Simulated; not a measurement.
# Hf2B2Te2, a composed functional: a self-consistent calculation at fixed positions

Program: an electronic-structure code (development build), plane waves with its own PAW datasets. The cell is a known structure type with other elements put in, at an estimated volume. It was generated, and needn't be a real material.

## Input

Lengths are in Å, energies in eV and positions fractional. Keys for the starting density, mixing and convergence are left out.

```yaml
crystal:
  lattice:
    - [3.494466, 0.0, 0.0]
    - [0.0, 3.494466, 0.0]
    - [0.0, 0.0, 9.264619]
  atoms:
    - { symbol: Hf, position: [0.0, 0.5, 0.217] }
    - { symbol: Hf, position: [0.5, 0.0, 0.783] }
    - { symbol: B, position: [0.0, 0.0, 0.0] }
    - { symbol: B, position: [0.5, 0.5, 0.0] }
    - { symbol: Te, position: [0.0, 0.5, 0.645] }
    - { symbol: Te, position: [0.5, 0.0, 0.355] }
kpoints:
  mp_grid: { grid: [5, 5, 2], shift: [0.0, 0.0, 0.0] }
magnetization:
  spin_polarized: false
scf:
  occupations: { method: fermi_dirac }
  lower_state_search: "off"
hamiltonian:
  pseudopotentials: { kind: paw }
  xc: { exchange: r2scan, correlation: pbesol }
basis:
  ecutwfc: 500
```

## Result

- Free energy: -45813.0499 eV per cell, -7635.5083 eV per atom (its zero depends on the PAW datasets)
- Energy extrapolated to zero smearing: -45813.0096 eV per cell
- Valence electrons: 90
- k-points at the start of the run: 12
- Spin: not polarised

Electrons near each atom are the smooth valence density's integral over a sphere (radii in Å: Hf 1.40, B 1.15, Te 1.40). The spheres may overlap, only waves up to 11 Å⁻¹ are summed, and the values aren't ionic charges.

| Atom | Electrons |
|---|---|
| Hf 1 | 24.04 |
| Hf 2 | 24.04 |
| B 3 | 2.37 |
| B 4 | 2.37 |
| Te 5 | 14.47 |
| Te 6 | 14.47 |

Long-wave Fourier components of the smooth valence density, as its integral over the cell times exp(-iG·r), in electrons:

| h k l | d, Å | Re | Im |
|---|---|---|---|
| 0 0 1 | 9.265 | -2.61 | 0.00 |
| 0 0 2 | 4.632 | -41.3 | 0.00 |
| 0 1 1 | 3.270 | 0.00 | 19.7 |
| 0 1 -1 | 3.270 | 0.00 | -19.7 |
| 1 0 1 | 3.270 | 0.00 | -19.7 |
| 1 0 -1 | 3.270 | 0.00 | 19.7 |
| 0 0 3 | 3.088 | -0.41 | 0.00 |
| 0 1 2 | 2.790 | 0.00 | 30.4 |
| 0 1 -2 | 2.790 | 0.00 | -30.4 |
| 1 0 2 | 2.790 | 0.00 | -30.4 |
| 1 0 -2 | 2.790 | 0.00 | 30.4 |
| 1 1 0 | 2.471 | -43.6 | 0.00 |
| 1 -1 0 | 2.471 | -43.6 | 0.00 |
| 1 1 1 | 2.388 | 4.79 | 0.00 |

This state isn't known to be the ground state.
